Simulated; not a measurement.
# BLiGa, r2SCAN: a self-consistent calculation at fixed positions

Program: an electronic-structure code (development build), plane waves with its own PAW datasets. The cell is a known structure type with other elements put in, then strained and with its atoms displaced. It was generated, and needn't be a real material.

## Input

Lengths are in Å, energies in eV and positions fractional. Keys for the starting density, mixing and convergence are left out.

```yaml
crystal:
  lattice:
    - [-0.060808, 2.845723, 2.918115]
    - [2.686087, 0.012301, 2.845005]
    - [2.641084, 2.727611, 0.057304]
  atoms:
    - { symbol: B, position: [0.474039, 0.52589, 0.417726] }
    - { symbol: Li, position: [0.959274, 0.954462, 0.047116] }
    - { symbol: Ga, position: [0.214008, 0.237299, 0.288876] }
kpoints:
  mp_grid: { grid: [6, 6, 6], shift: [0.0, 0.0, 0.0] }
magnetization:
  spin_polarized: false
scf:
  occupations: { method: fermi_dirac }
  lower_state_search: "off"
hamiltonian:
  pseudopotentials: { kind: paw }
  xc: r2scan
basis:
  ecutwfc: 500
```

## Result

- Free energy: -4150.4932 eV per cell, -1383.4977 eV per atom (its zero depends on the PAW datasets)
- Energy extrapolated to zero smearing: -4150.4799 eV per cell
- Valence electrons: 19
- k-points at the start of the run: 112
- Spin: not polarised

Electrons near each atom are the smooth valence density's integral over a sphere (radii in Å: B 1.15, Li 1.40, Ga 1.40). The spheres may overlap, only waves up to 11 Å⁻¹ are summed, and the values aren't ionic charges.

| Atom | Electrons |
|---|---|
| B 1 | 2.40 |
| Li 2 | 3.03 |
| Ga 3 | 12.16 |

Long-wave Fourier components of the smooth valence density, as its integral over the cell times exp(-iG·r), in electrons:

| h k l | d, Å | Re | Im |
|---|---|---|---|
| 1 0 0 | 3.299 | 2.49 | -9.03 |
| 1 1 1 | 3.201 | 0.00 | 9.08 |
| 0 1 0 | 3.189 | 1.13 | -8.52 |
| 0 0 1 | 3.118 | -1.69 | -10.3 |
| 1 1 0 | 2.851 | -5.69 | -1.73 |
| 1 0 1 | 2.777 | -6.07 | 0.80 |
| 0 1 1 | 2.692 | -5.72 | 1.76 |
| 2 1 1 | 2.037 | 8.26 | 2.92 |
| 1 -1 0 | 1.971 | 8.49 | 1.06 |
| 1 0 -1 | 1.962 | 7.74 | 3.75 |
| 1 2 1 | 1.953 | 8.15 | 1.77 |
| 0 1 -1 | 1.945 | 7.92 | 2.73 |
| 1 1 2 | 1.897 | 8.15 | -1.01 |
| 2 1 0 | 1.736 | -2.29 | 6.25 |

This state isn't known to be the ground state.
